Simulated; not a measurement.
# Re4O8, PBE: a self-consistent calculation at fixed positions

Program: an electronic-structure code (development build), plane waves with its own PAW datasets. The cell is a known structure type with other elements put in, then strained and with its atoms displaced. It was generated, and needn't be a real material.

## Input

Lengths are in Å, energies in eV and positions fractional. Keys for the starting density, mixing and convergence are left out.

```yaml
crystal:
  lattice:
    - [3.638147, 0.041671, 0.010425]
    - [0.073644, 6.336101, 0.012614]
    - [-1.804971, -0.011761, 4.5392]
  atoms:
    - { symbol: Re, position: [0.35551, 0.340808, 0.209187] }
    - { symbol: Re, position: [0.631866, 0.836313, 0.30933] }
    - { symbol: Re, position: [0.651102, 0.666441, 0.805576] }
    - { symbol: Re, position: [0.356622, 0.163437, 0.684462] }
    - { symbol: O, position: [0.193914, 0.030938, 0.016903] }
    - { symbol: O, position: [0.806188, 0.527391, 0.463509] }
    - { symbol: O, position: [0.789223, 0.958641, 0.958275] }
    - { symbol: O, position: [0.182944, 0.476109, 0.523305] }
    - { symbol: O, position: [0.263727, 0.634248, 0.014745] }
    - { symbol: O, position: [0.752371, 0.155874, 0.479195] }
    - { symbol: O, position: [0.729738, 0.363507, 0.94873] }
    - { symbol: O, position: [0.241015, 0.869341, 0.507789] }
kpoints:
  mp_grid: { grid: [5, 3, 4], shift: [0.5, 0.0, 0.0] }
magnetization:
  spin_polarized: false
scf:
  occupations: { method: fermi_dirac }
  lower_state_search: "off"
hamiltonian:
  pseudopotentials: { kind: paw }
  xc: pbe
basis:
  ecutwfc: 420
```

## Result

- Free energy: -47991.5900 eV per cell, -3999.2992 eV per atom (its zero depends on the PAW datasets)
- Energy extrapolated to zero smearing: -47991.4626 eV per cell
- Valence electrons: 108
- k-points at the start of the run: 31
- Spin: not polarised

Electrons near each atom are the smooth valence density's integral over a sphere (radii in Å: Re 1.40, O 0.95). The spheres may overlap, only waves up to 11 Å⁻¹ are summed, and the values aren't ionic charges.

| Atom | Electrons |
|---|---|
| Re 1 | 14.33 |
| Re 2 | 14.25 |
| Re 3 | 14.34 |
| Re 4 | 14.40 |
| O 5 | 5.85 |
| O 6 | 6.07 |
| O 7 | 5.89 |
| O 8 | 6.07 |
| O 9 | 5.86 |
| O 10 | 5.88 |
| O 11 | 5.85 |
| O 12 | 5.87 |

Long-wave Fourier components of the smooth valence density, as the integral over the cell of the density times exp(-iG·r), in electrons:

| h k l | d, Å | Re | Im |
|---|---|---|---|
| 0 1 0 | 6.335 | -0.64 | 0.18 |
| 0 0 1 | 4.544 | -2.07 | 0.62 |
| 0 1 1 | 3.699 | -0.54 | 2.50 |
| 0 1 -1 | 3.686 | -0.91 | 1.24 |
| 1 0 0 | 3.384 | -17.6 | 0.04 |
| 1 0 -1 | 3.370 | 1.51 | 0.01 |
| 0 2 0 | 3.167 | -3.05 | 1.01 |
| 1 1 0 | 3.014 | -12.2 | -0.64 |
| 1 1 -1 | 3.000 | -1.27 | 0.24 |
| 1 -1 0 | 2.957 | 11.4 | -0.53 |
| 1 -1 -1 | 2.951 | -1.96 | 0.83 |
| 0 2 1 | 2.603 | 20.6 | -0.34 |
| 0 2 -1 | 2.594 | -18.5 | -0.06 |
| 1 2 0 | 2.339 | 10.6 | -2.27 |

This state isn't known to be the ground state.
